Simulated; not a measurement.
# IrNb, a composed functional: a self-consistent calculation at fixed positions

Program: an electronic-structure code (development build), plane waves with its own PAW datasets. The cell matches entry 2310164 of the Crystallography Open Database, at 1.009 times its volume per atom.

## Input

Lengths are in Å, energies in eV and positions fractional. Keys for the starting density, mixing and convergence are left out.

```yaml
crystal:
  lattice:
    - [2.85618943, 0.0, 0.0]
    - [0.0, 2.85618943, 0.0]
    - [0.0, 0.0, 3.87410806]
  atoms:
    - { symbol: Ir, position: [0.0, 0.0, 0.0] }
    - { symbol: Nb, position: [0.5, 0.5, 0.5] }
kpoints:
  mp_grid: { grid: [6, 6, 5], shift: [0.5, 0.5, 0.5] }
magnetization:
  spin_polarized: false
scf:
  occupations: { method: gaussian, width: 0.1075 }
  lower_state_search: "off"
hamiltonian:
  pseudopotentials: { kind: paw }
  xc:
    exchange: { pbe: { weight: 1.0, kappa: 0.578, mu: 0.1742 } }
    correlation: lda
basis:
  ecutwfc: 420
```

## Result

- Free energy: -16513.8204 eV per cell, -8256.9102 eV per atom (its zero depends on the PAW datasets)
- Energy extrapolated to zero smearing: -16513.8143 eV per cell
- Valence electrons: 30
- k-points at the start of the run: 18
- Spin: not polarised

Electrons near each atom are the smooth valence density's integral over a sphere (radii in Å: Ir 1.40, Nb 1.40). The spheres may overlap, only waves up to 11 Å⁻¹ are summed, and the values aren't ionic charges.

| Atom | Electrons |
|---|---|
| Ir 1 | 16.20 |
| Nb 2 | 11.59 |

Long-wave Fourier components of the smooth valence density, as its integral over the cell times exp(-iG·r), in electrons:

| h k l | d, Å | Re | Im |
|---|---|---|---|
| 0 0 1 | 3.874 | 3.59 | 0.00 |
| 0 1 0 | 2.856 | 3.07 | 0.00 |
| 1 0 0 | 2.856 | 3.07 | 0.00 |
| 0 1 1 | 2.299 | 11.9 | 0.00 |
| 0 1 -1 | 2.299 | 11.9 | 0.00 |
| 1 0 1 | 2.299 | 11.9 | 0.00 |
| 1 0 -1 | 2.299 | 11.9 | 0.00 |
| 1 1 0 | 2.020 | 9.53 | 0.00 |
| 1 -1 0 | 2.020 | 9.53 | 0.00 |
| 0 0 2 | 1.937 | 8.81 | 0.00 |
| 1 1 1 | 1.791 | 1.62 | 0.00 |
| 1 1 -1 | 1.791 | 1.62 | 0.00 |
| 1 -1 1 | 1.791 | 1.62 | 0.00 |
| 1 -1 -1 | 1.791 | 1.62 | 0.00 |

This state isn't known to be the ground state.
